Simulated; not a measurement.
# Ti2Co4Sn2, PBE: a self-consistent calculation at fixed positions

Program: an electronic-structure code (development build), plane waves with its own PAW datasets. The cell is disordered. It was generated, and needn't be a real material.

## Input

Lengths are in Å, energies in eV and positions fractional. Keys for the starting density, mixing and convergence are left out.

```yaml
crystal:
  lattice:
    - [4.647187, 0.315554, -0.266074]
    - [-0.441183, 4.728926, 0.613433]
    - [-0.577185, 1.259492, 5.41133]
  atoms:
    - { symbol: Ti, position: [0.799848, 0.704803, 0.933099] }
    - { symbol: Ti, position: [0.709392, 0.736176, 0.411035] }
    - { symbol: Co, position: [0.320619, 0.944715, 0.907794] }
    - { symbol: Co, position: [0.522494, 0.256622, 0.163339] }
    - { symbol: Sn, position: [0.329261, 0.52929, 0.725747] }
    - { symbol: Sn, position: [0.169753, 0.036078, 0.440834] }
    - { symbol: Co, position: [0.226837, 0.560007, 0.27892] }
    - { symbol: Co, position: [0.913699, 0.234332, 0.689915] }
kpoints:
  mp_grid: { grid: [4, 4, 4], shift: [0.5, 0.0, 0.5] }
magnetization:
  spin_polarized: false
scf:
  occupations: { method: fermi_dirac }
  lower_state_search: "off"
hamiltonian:
  pseudopotentials: { kind: paw }
  xc: pbe
basis:
  ecutwfc: 420
```

## Result

- Free energy: -37547.7238 eV per cell, -4693.4655 eV per atom (its zero depends on the PAW datasets)
- Energy extrapolated to zero smearing: -37547.5601 eV per cell
- Valence electrons: 120
- k-points at the start of the run: 32
- Spin: not polarised

Electrons near each atom are the smooth valence density's integral over a sphere (radii in Å: Ti 1.40, Co 1.39, Sn 1.40). The spheres may overlap, only waves up to 11 Å⁻¹ are summed, and the values aren't ionic charges.

| Atom | Electrons |
|---|---|
| Ti 1 | 11.14 |
| Ti 2 | 11.23 |
| Co 3 | 17.11 |
| Co 4 | 17.01 |
| Sn 5 | 13.02 |
| Sn 6 | 12.91 |
| Co 7 | 17.19 |
| Co 8 | 16.95 |

Long-wave Fourier components of the smooth valence density, as the integral over the cell of the density times exp(-iG·r), in electrons:

| h k l | d, Å | Re | Im |
|---|---|---|---|
| 0 0 1 | 5.167 | 0.63 | 0.35 |
| 1 0 0 | 4.617 | -5.65 | -19.1 |
| 0 1 0 | 4.474 | -2.54 | -1.09 |
| 0 1 1 | 4.201 | 5.60 | 11.3 |
| 1 0 -1 | 3.712 | -11.0 | -13.7 |
| 1 -1 -1 | 3.266 | 2.37 | -17.6 |
| 1 1 0 | 3.246 | 4.82 | -1.95 |
| 1 0 1 | 3.225 | -20.6 | 12.4 |
| 1 -1 0 | 3.181 | -0.34 | -0.24 |
| 1 1 1 | 2.969 | 21.8 | 12.4 |
| 0 1 -1 | 2.909 | 1.96 | -5.83 |
| 0 1 2 | 2.689 | -8.22 | 27.3 |
| 0 0 2 | 2.584 | -14.5 | 9.70 |
| 1 1 -1 | 2.571 | -32.7 | -0.59 |

This state isn't known to be the ground state. Spin polarisation was switched off, and a magnetic state may lie much lower.
